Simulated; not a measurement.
# NdRh2Ge2, a composed functional: a self-consistent calculation at fixed positions

Program: an electronic-structure code (development build), plane waves with its own PAW datasets. The cell matches entry 1526433 of the Crystallography Open Database, at 1.044 times its volume per atom.

## Input

Lengths are in Å, energies in eV and positions fractional. Keys for the starting density, mixing and convergence are left out.

```yaml
crystal:
  lattice:
    - [0.0, 4.21364, 0.0]
    - [4.21364, 0.0, 0.0]
    - [2.10682, 2.10682, -5.257157]
  atoms:
    - { symbol: Nd, position: [0.0, 0.0, 0.0] }
    - { symbol: Rh, position: [0.75, 0.25, 0.5] }
    - { symbol: Rh, position: [0.25, 0.75, 0.5] }
    - { symbol: Ge, position: [0.3755, 0.3755, 0.249] }
    - { symbol: Ge, position: [0.6245, 0.6245, 0.751] }
kpoints:
  mp_grid: { grid: [5, 5, 4], shift: [0.0, 0.0, 0.0] }
magnetization:
  spin_polarized: false
scf:
  occupations: { method: gaussian, width: 0.0592 }
  lower_state_search: "off"
hamiltonian:
  pseudopotentials: { kind: paw }
  xc:
    exchange: { pbe: { weight: 1.0, kappa: 0.49, mu: 0.1851 } }
    correlation: pbe
basis:
  ecutwfc: 420
```

## Result

- Free energy: -28576.3963 eV per cell, -5715.2793 eV per atom (its zero depends on the PAW datasets)
- Energy extrapolated to zero smearing: -28576.3668 eV per cell
- Valence electrons: 76
- k-points at the start of the run: 33
- Spin: not polarised

Electrons near each atom are the smooth valence density's integral over a sphere (radii in Å: Nd 1.40, Rh 1.40, Ge 1.40). The spheres may overlap, only waves up to 11 Å⁻¹ are summed, and the values aren't ionic charges.

| Atom | Electrons |
|---|---|
| Nd 1 | 11.45 |
| Rh 2 | 16.39 |
| Rh 3 | 16.39 |
| Ge 4 | 13.28 |
| Ge 5 | 13.28 |

Long-wave Fourier components of the smooth valence density, as its integral over the cell times exp(-iG·r), in electrons:

| h k l | d, Å | Re | Im |
|---|---|---|---|
| 0 0 1 | 5.257 | -18.3 | 0.00 |
| 0 1 0 | 3.911 | -7.00 | 0.00 |
| 0 1 1 | 3.911 | -7.00 | 0.00 |
| 1 0 0 | 3.911 | -7.00 | 0.00 |
| 1 0 1 | 3.911 | -7.00 | 0.00 |
| 1 1 1 | 2.979 | 4.35 | 0.00 |
| 1 -1 0 | 2.979 | 4.35 | 0.00 |
| 0 1 2 | 2.695 | 18.3 | 0.00 |
| 0 1 -1 | 2.695 | 18.3 | 0.00 |
| 1 0 2 | 2.695 | 18.3 | 0.00 |
| 1 0 -1 | 2.695 | 18.3 | 0.00 |
| 0 0 2 | 2.629 | 6.29 | 0.00 |
| 1 1 0 | 2.592 | 24.0 | 0.00 |
| 1 1 2 | 2.592 | 24.0 | 0.00 |

This state isn't known to be the ground state.
